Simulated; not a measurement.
# Au2In4Yb2, PBE: a self-consistent calculation at fixed positions

Program: an electronic-structure code (development build), plane waves with its own PAW datasets. The cell is strained, with displaced atoms. It was generated, and needn't be a real material.

## Input

Lengths are in Å, energies in eV and positions fractional. Keys for the starting density, mixing and convergence are left out.

```yaml
crystal:
  lattice:
    - [4.665547, 0.010973, 0.029408]
    - [2.319819, -5.352834, 0.045013]
    - [-0.048715, 0.042529, -7.615583]
  atoms:
    - { symbol: Au, position: [0.788449, 0.48577, 0.75663] }
    - { symbol: Au, position: [0.215902, 0.599271, 0.265934] }
    - { symbol: In, position: [0.373796, 0.271068, 0.915081] }
    - { symbol: In, position: [0.66677, 0.710847, 0.452818] }
    - { symbol: In, position: [0.663373, 0.697351, 0.067333] }
    - { symbol: In, position: [0.370889, 0.235658, 0.567065] }
    - { symbol: Yb, position: [0.101832, 0.830839, 0.749217] }
    - { symbol: Yb, position: [0.976446, 0.175007, 0.222557] }
kpoints:
  mp_grid: { grid: [4, 4, 3], shift: [0.0, 0.0, 0.5] }
magnetization:
  spin_polarized: true
scf:
  occupations: { method: fermi_dirac }
hamiltonian:
  pseudopotentials: { kind: paw }
  xc: pbe
basis:
  ecutwfc: 420
```

## Result

- Free energy: -76283.0402 eV per cell, -9535.3800 eV per atom (its zero depends on the PAW datasets)
- Energy extrapolated to zero smearing: -76282.9325 eV per cell
- Valence electrons: 138
- k-points at the start of the run: 26
- Spin: collinear, with every site's spin moment under 0.01 μB

Electrons near each atom are the smooth valence density's integral over a sphere (radii in Å: Au 1.40, In 1.40, Yb 1.40). The spheres may overlap, only waves up to 11 Å⁻¹ are summed, and the values aren't ionic charges.

| Atom | Electrons |
|---|---|
| Au 1 | 18.02 |
| Au 2 | 17.90 |
| In 3 | 11.57 |
| In 4 | 11.61 |
| In 5 | 11.59 |
| In 6 | 11.54 |
| Yb 7 | 22.02 |
| Yb 8 | 22.00 |

Long-wave Fourier components of the smooth valence density, as its integral over the cell times exp(-iG·r), in electrons:

| h k l | d, Å | Re | Im |
|---|---|---|---|
| 0 0 1 | 7.615 | 1.56 | 2.93 |
| 0 1 0 | 5.358 | -16.2 | 6.90 |
| 0 1 -1 | 4.405 | 8.25 | -3.80 |
| 0 1 1 | 4.359 | -9.20 | -4.45 |
| 1 0 0 | 4.285 | 18.1 | -6.11 |
| 1 1 0 | 4.270 | 5.84 | -9.37 |
| 0 0 2 | 3.807 | -39.6 | -3.09 |
| 1 1 -1 | 3.750 | 10.2 | -0.99 |
| 1 0 -1 | 3.746 | 5.09 | 7.76 |
| 1 0 1 | 3.723 | 1.21 | -2.89 |
| 1 1 1 | 3.699 | -2.86 | -6.44 |
| 0 1 -2 | 3.120 | 7.03 | 1.97 |
| 0 1 2 | 3.087 | -0.98 | -10.3 |
| 1 1 -2 | 2.865 | -30.8 | 6.15 |

This state isn't known to be the ground state.
